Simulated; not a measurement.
# RhMn3N, PBE0: a self-consistent calculation at fixed positions

Program: an electronic-structure code (development build), plane waves with its own PAW datasets. The cell is a known structure type with other elements put in, at an estimated volume. It was generated, and needn't be a real material.

## Input

Lengths are in Å, energies in eV and positions fractional. Keys for the starting density, mixing and convergence are left out.

```yaml
crystal:
  lattice:
    - [3.888909, 0.0, 0.0]
    - [0.0, 3.888909, 0.0]
    - [0.0, 0.0, 3.888909]
  atoms:
    - { symbol: Rh, position: [0.0, 0.0, 0.0], spin: 1.0 }
    - { symbol: Mn, position: [0.0, 0.5, 0.5], spin: 4.5 }
    - { symbol: Mn, position: [0.5, 0.0, 0.5], spin: 4.5 }
    - { symbol: Mn, position: [0.5, 0.5, 0.0], spin: 4.5 }
    - { symbol: "N", position: [0.5, 0.5, 0.5] }
kpoints:
  mp_grid: { grid: [3, 3, 3], shift: [0, 0, 0] }
magnetization:
  spin_polarized: true
scf:
  occupations: { method: fermi_dirac }
hamiltonian:
  pseudopotentials: { kind: paw }
  xc: pbe0
basis:
  ecutwfc: 420
```

## Result

The hybrid ran on the mesh above. Its free energy and density were then corrected to a 5×5×5 mesh, by adding the change that a PBE run showed between the two meshes.

- Free energy: -18484.4465 eV per cell, -3696.8893 eV per atom (its zero depends on the PAW datasets)
- Valence electrons: 67
- Spin: collinear
- Total spin moment of the cell: about 4.3 μB

Electrons near each atom are the smooth valence density's integral over a sphere (radii in Å: Rh 1.40, Mn 1.40, N 1.02). The spheres may overlap, only waves up to 11 Å⁻¹ are summed, and the values aren't ionic charges. The spin moments are the program's own, from other spheres that don't overlap.

| Atom | Electrons | Spin moment, μB |
|---|---|---|
| Rh 1 | 16.43 | 0.24 |
| Mn 2 | 14.93 | -3.26 |
| Mn 3 | 14.90 | 3.40 |
| Mn 4 | 14.90 | 3.40 |
| N 5 | 5.29 | -0.04 |

Long-wave Fourier components of the smooth valence density, as its integral over the cell times exp(-iG·r), in electrons:

| h k l | d, Å | Re | Im |
|---|---|---|---|
| 0 0 1 | 3.889 | -2.86 | 0.00 |
| 0 1 0 | 3.889 | -2.86 | 0.00 |
| 1 0 0 | 3.889 | -2.91 | 0.00 |
| 0 1 1 | 2.750 | 3.36 | 0.00 |
| 0 1 -1 | 2.750 | 3.36 | 0.00 |
| 1 0 1 | 2.750 | 3.27 | 0.00 |
| 1 0 -1 | 2.750 | 3.27 | 0.00 |
| 1 1 0 | 2.750 | 3.27 | 0.00 |
| 1 -1 0 | 2.750 | 3.27 | 0.00 |
| 1 1 1 | 2.245 | 30.4 | 0.00 |
| 1 1 -1 | 2.245 | 30.4 | 0.00 |
| 1 -1 1 | 2.245 | 30.4 | 0.00 |
| 1 -1 -1 | 2.245 | 30.4 | 0.00 |
| 0 0 2 | 1.944 | 30.3 | 0.00 |

This state isn't known to be the ground state.
